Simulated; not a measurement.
# LiSi2O4, r2SCAN: a self-consistent calculation at fixed positions

Program: an electronic-structure code (development build), plane waves with its own PAW datasets. The cell is a crystal's, with a point defect. It was generated, and needn't be a real material.

## Input

Lengths are in Å, energies in eV and positions fractional. Keys for the starting density, mixing and convergence are left out.

```yaml
crystal:
  lattice:
    - [-0.007785, 4.679633, -0.011997]
    - [4.705306, -0.007785, 0.006946]
    - [2.343384, 2.345208, -3.657637]
  atoms:
    - { symbol: Li, position: [0.492016, 0.48185, 0.032777] }
    - { symbol: Si, position: [0.752191, 0.242842, 0.495267] }
    - { symbol: O, position: [0.277335, 0.408951, 0.727064] }
    - { symbol: O, position: [0.59087, 0.031935, 0.269783] }
    - { symbol: O, position: [0.969801, 0.833925, 0.756331] }
    - { symbol: O, position: [0.142541, 0.72713, 0.251498] }
    - { symbol: Si, position: [0.004849, 0.00246, 0.00212] }
kpoints:
  mp_grid: { grid: [5, 5, 5], shift: [0.0, 0.0, 0.5] }
magnetization:
  spin_polarized: false
scf:
  occupations: { method: fermi_dirac }
  lower_state_search: "off"
hamiltonian:
  pseudopotentials: { kind: paw }
  xc: r2scan
total_charge: -1
basis:
  ecutwfc: 500
```

## Result

- Free energy: -3751.1238 eV per cell, -535.8748 eV per atom (its zero depends on the PAW datasets)
- Energy extrapolated to zero smearing: -3751.1236 eV per cell
- Valence electrons: 36
- k-points at the start of the run: 63
- Spin: not polarised

Electrons near each atom are the smooth valence density's integral over a sphere (radii in Å: Li 1.40, Si 1.40, O 0.95). The spheres may overlap, only waves up to 11 Å⁻¹ are summed, and the values aren't ionic charges.

| Atom | Electrons |
|---|---|
| Li 1 | 2.97 |
| Si 2 | 3.00 |
| O 3 | 5.71 |
| O 4 | 5.71 |
| O 5 | 5.69 |
| O 6 | 5.76 |
| Si 7 | 5.61 |

Long-wave Fourier components of the smooth valence density, as its integral over the cell times exp(-iG·r), in electrons:

| h k l | d, Å | Re | Im |
|---|---|---|---|
| 0 1 0 | 3.962 | 2.26 | 3.81 |
| 0 1 1 | 3.951 | 2.00 | -3.46 |
| 1 0 1 | 3.950 | 3.23 | 4.29 |
| 1 0 0 | 3.932 | 2.71 | -3.82 |
| 0 0 1 | 3.655 | 0.80 | -0.47 |
| 1 -1 0 | 3.324 | -0.41 | -0.88 |
| 1 1 1 | 3.312 | 0.45 | -1.25 |
| 1 -1 1 | 2.466 | 2.20 | 11.0 |
| 1 1 2 | 2.456 | 2.69 | -13.1 |
| 1 1 0 | 2.453 | 2.18 | 13.0 |
| 1 -1 -1 | 2.452 | 3.21 | -12.6 |
| 0 2 1 | 2.353 | -7.43 | -0.25 |
| 2 0 1 | 2.340 | -6.81 | -0.67 |
| 0 1 -1 | 2.166 | -2.87 | 4.04 |

This state isn't known to be the ground state.
